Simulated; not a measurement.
# Pb2Rh3S2, r2SCAN: a self-consistent calculation at fixed positions

Program: an electronic-structure code (development build), plane waves with its own PAW datasets. The cell is a known structure type with other elements put in, then strained and with its atoms displaced. It was generated, and needn't be a real material.

## Input

Lengths are in Å, energies in eV and positions fractional. Keys for the starting density, mixing and convergence are left out.

```yaml
crystal:
  lattice:
    - [2.74484, -1.591456, -4.679612]
    - [0.00111, 3.105791, -4.651662]
    - [2.827993, 1.640746, 4.713105]
  atoms:
    - { symbol: Pb, position: [0.008131, 0.988724, 0.996169] }
    - { symbol: Pb, position: [0.517154, 0.491054, 0.504529] }
    - { symbol: Rh, position: [0.476713, 0.007793, 0.490898] }
    - { symbol: Rh, position: [0.965412, 0.521394, 0.500992] }
    - { symbol: Rh, position: [0.986149, 0.024143, 0.502563] }
    - { symbol: S, position: [0.256475, 0.298296, 0.864293] }
    - { symbol: S, position: [0.728805, 0.698073, 0.146995] }
kpoints:
  mp_grid: { grid: [4, 4, 4], shift: [0.5, 0.5, 0.5] }
magnetization:
  spin_polarized: false
scf:
  occupations: { method: fermi_dirac }
  lower_state_search: "off"
hamiltonian:
  pseudopotentials: { kind: paw }
  xc: r2scan
basis:
  ecutwfc: 500
```

## Result

- Free energy: -44901.5367 eV per cell, -6414.5052 eV per atom (its zero depends on the PAW datasets)
- Energy extrapolated to zero smearing: -44901.4856 eV per cell
- Valence electrons: 91
- k-points at the start of the run: 32
- Spin: not polarised

Electrons near each atom are the smooth valence density's integral over a sphere (radii in Å: Pb 1.40, Rh 1.40, S 1.32). The spheres may overlap, only waves up to 11 Å⁻¹ are summed, and the values aren't ionic charges.

| Atom | Electrons |
|---|---|
| Pb 1 | 12.10 |
| Pb 2 | 12.18 |
| Rh 3 | 16.52 |
| Rh 4 | 16.73 |
| Rh 5 | 16.70 |
| S 6 | 5.62 |
| S 7 | 5.66 |

Long-wave Fourier components of the smooth valence density, as its integral over the cell times exp(-iG·r), in electrons:

| h k l | d, Å | Re | Im |
|---|---|---|---|
| 1 1 -1 | 4.681 | 11.5 | 2.46 |
| 0 0 1 | 4.600 | -36.2 | -0.13 |
| 1 0 0 | 4.509 | 12.8 | 2.70 |
| 0 1 0 | 4.450 | 11.0 | -0.79 |
| 1 0 -1 | 3.951 | 0.20 | -5.01 |
| 1 1 0 | 3.947 | -0.73 | -3.85 |
| 0 1 -1 | 3.942 | -0.85 | 2.38 |
| 1 1 -2 | 2.868 | 6.60 | -0.95 |
| 2 1 -1 | 2.825 | 7.87 | 0.13 |
| 1 2 -1 | 2.793 | 8.34 | 3.58 |
| 1 0 1 | 2.786 | 6.89 | -1.90 |
| 0 1 1 | 2.761 | 6.03 | 0.96 |
| 1 -1 0 | 2.720 | 8.06 | -4.75 |
| 2 1 -2 | 2.433 | 11.7 | -0.51 |

This state isn't known to be the ground state.
